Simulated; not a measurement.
# LaO6K2Ru, r2SCAN: a self-consistent calculation at fixed positions

Program: an electronic-structure code (development build), plane waves with its own PAW datasets. The cell is a known structure type with other elements put in, at an estimated volume. It was generated, and needn't be a real material.

## Input

Lengths are in Å, energies in eV and positions fractional. Keys for the starting density, mixing and convergence are left out.

```yaml
crystal:
  lattice:
    - [3.0200053, 3.0715274, 4.31306411]
    - [3.02320785, -3.05047004, 4.31306411]
    - [6.09289626, 0.0, 0.0]
  atoms:
    - { symbol: La, position: [0.5, 0.5, 0.0] }
    - { symbol: O, position: [0.207, 0.749, 0.296] }
    - { symbol: O, position: [0.793, 0.251, 0.704] }
    - { symbol: O, position: [0.803, 0.247, 0.236] }
    - { symbol: O, position: [0.197, 0.753, 0.764] }
    - { symbol: K, position: [0.752, 0.74, 0.258] }
    - { symbol: K, position: [0.248, 0.26, 0.742] }
    - { symbol: Ru, position: [0.0, 0.0, 0.5] }
    - { symbol: O, position: [0.262, 0.188, 0.278] }
    - { symbol: O, position: [0.738, 0.812, 0.722] }
kpoints:
  mp_grid: { grid: [4, 4, 4], shift: [0.0, 0.0, 0.0] }
magnetization:
  spin_polarized: false
scf:
  occupations: { method: gaussian, width: 0.02 }
  lower_state_search: "off"
hamiltonian:
  pseudopotentials: { kind: paw }
  xc: r2scan
basis:
  ecutwfc: 500
```

## Result

- Free energy: -18654.1421 eV per cell, -1865.4142 eV per atom (its zero depends on the PAW datasets)
- Energy extrapolated to zero smearing: -18654.1406 eV per cell
- Valence electrons: 81
- k-points at the start of the run: 36
- Spin: not polarised

Electrons near each atom are the smooth valence density's integral over a sphere (radii in Å: La 1.40, O 0.95, K 1.40, Ru 1.40). The spheres may overlap, only waves up to 11 Å⁻¹ are summed, and the values aren't ionic charges.

| Atom | Electrons |
|---|---|
| La 1 | 8.31 |
| O 2 | 5.61 |
| O 3 | 5.61 |
| O 4 | 5.61 |
| O 5 | 5.61 |
| K 6 | 7.83 |
| K 7 | 7.83 |
| Ru 8 | 15.50 |
| O 9 | 5.61 |
| O 10 | 5.61 |

Long-wave Fourier components of the smooth valence density, as its integral over the cell times exp(-iG·r), in electrons:

| h k l | d, Å | Re | Im |
|---|---|---|---|
| 1 0 0 | 4.998 | 11.4 | 0.00 |
| 0 0 1 | 4.990 | -10.3 | 0.00 |
| 0 1 0 | 4.987 | 8.92 | 0.00 |
| 1 1 1 | 4.963 | -9.59 | 0.00 |
| 0 1 1 | 4.320 | -16.0 | 0.00 |
| 1 0 1 | 4.317 | -15.8 | 0.00 |
| 1 1 0 | 4.313 | 15.5 | 0.00 |
| 1 0 -1 | 3.061 | -15.4 | 0.00 |
| 1 -1 0 | 3.061 | 14.6 | 0.00 |
| 0 1 -1 | 3.055 | -15.7 | 0.00 |
| 2 1 1 | 3.048 | -15.7 | 0.00 |
| 1 1 2 | 3.046 | 15.1 | 0.00 |
| 1 2 1 | 3.043 | -15.7 | 0.00 |
| 1 -1 -1 | 2.611 | -1.60 | 0.00 |

This state isn't known to be the ground state.
